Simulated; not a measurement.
# Nd2Ga2, PBE: a self-consistent calculation at fixed positions

Program: an electronic-structure code (development build), plane waves with its own PAW datasets. The cell is strained, with displaced atoms. It was generated, and needn't be a real material.

## Input

Lengths are in Å, energies in eV and positions fractional. Keys for the starting density, mixing and convergence are left out.

```yaml
crystal:
  lattice:
    - [4.469548, -0.019246, -0.004634]
    - [2.259141, -5.594728, -0.052412]
    - [0.00437, -0.03731, -4.133589]
  atoms:
    - { symbol: Nd, position: [0.106858, 0.728189, 0.781069], spin: 3.0 }
    - { symbol: Nd, position: [0.844799, 0.288006, 0.249383], spin: 3.0 }
    - { symbol: Ga, position: [0.430322, 0.138733, 0.750224], spin: 0.0 }
    - { symbol: Ga, position: [0.559372, 0.844091, 0.304016], spin: 0.0 }
kpoints:
  mp_grid: { grid: [4, 3, 4], shift: [0.0, 0.0, 0.5] }
magnetization:
  spin_polarized: true
scf:
  occupations: { method: gaussian, width: 0.1681 }
hamiltonian:
  pseudopotentials: { kind: paw }
  xc: pbe
basis:
  ecutwfc: 420
```

## Result

- Free energy: -22229.9449 eV per cell, -5557.4862 eV per atom (its zero depends on the PAW datasets)
- Energy extrapolated to zero smearing: -22229.8882 eV per cell
- Valence electrons: 54
- k-points at the start of the run: 24
- Spin: collinear
- Total spin moment of the cell: about 7.4 μB

Electrons near each atom are the smooth valence density's integral over a sphere (radii in Å: Nd 1.40, Ga 1.40). The spheres may overlap, only waves up to 11 Å⁻¹ are summed, and the values aren't ionic charges. The spin moments are the program's own, from other spheres that don't overlap.

| Atom | Electrons | Spin moment, μB |
|---|---|---|
| Nd 1 | 11.56 | 3.31 |
| Nd 2 | 11.55 | 3.35 |
| Ga 3 | 12.12 | -0.01 |
| Ga 4 | 12.14 | -0.01 |

Long-wave Fourier components of the smooth valence density, as the integral over the cell of the density times exp(-iG·r), in electrons:

| h k l | d, Å | Re | Im |
|---|---|---|---|
| 0 1 0 | 5.584 | 9.87 | 0.97 |
| 1 1 0 | 4.162 | -7.60 | -0.49 |
| 1 0 0 | 4.137 | -7.27 | 1.25 |
| 0 0 1 | 4.133 | -1.76 | 0.44 |
| 0 1 1 | 3.351 | -1.43 | 0.62 |
| 0 1 -1 | 3.294 | -2.65 | -3.20 |
| 1 1 1 | 2.945 | -15.7 | 0.48 |
| 1 0 -1 | 2.931 | -12.3 | -2.92 |
| 1 1 -1 | 2.920 | 21.7 | 5.03 |
| 1 0 1 | 2.917 | 19.7 | -0.79 |
| 1 2 0 | 2.873 | -13.3 | -0.86 |
| 1 -1 0 | 2.848 | -14.3 | -1.98 |
| 0 2 0 | 2.792 | -16.0 | 0.59 |
| 1 2 1 | 2.376 | -19.7 | 0.67 |

This state isn't known to be the ground state. An open f shell has many self-consistent states, and a run often ends in a higher one.
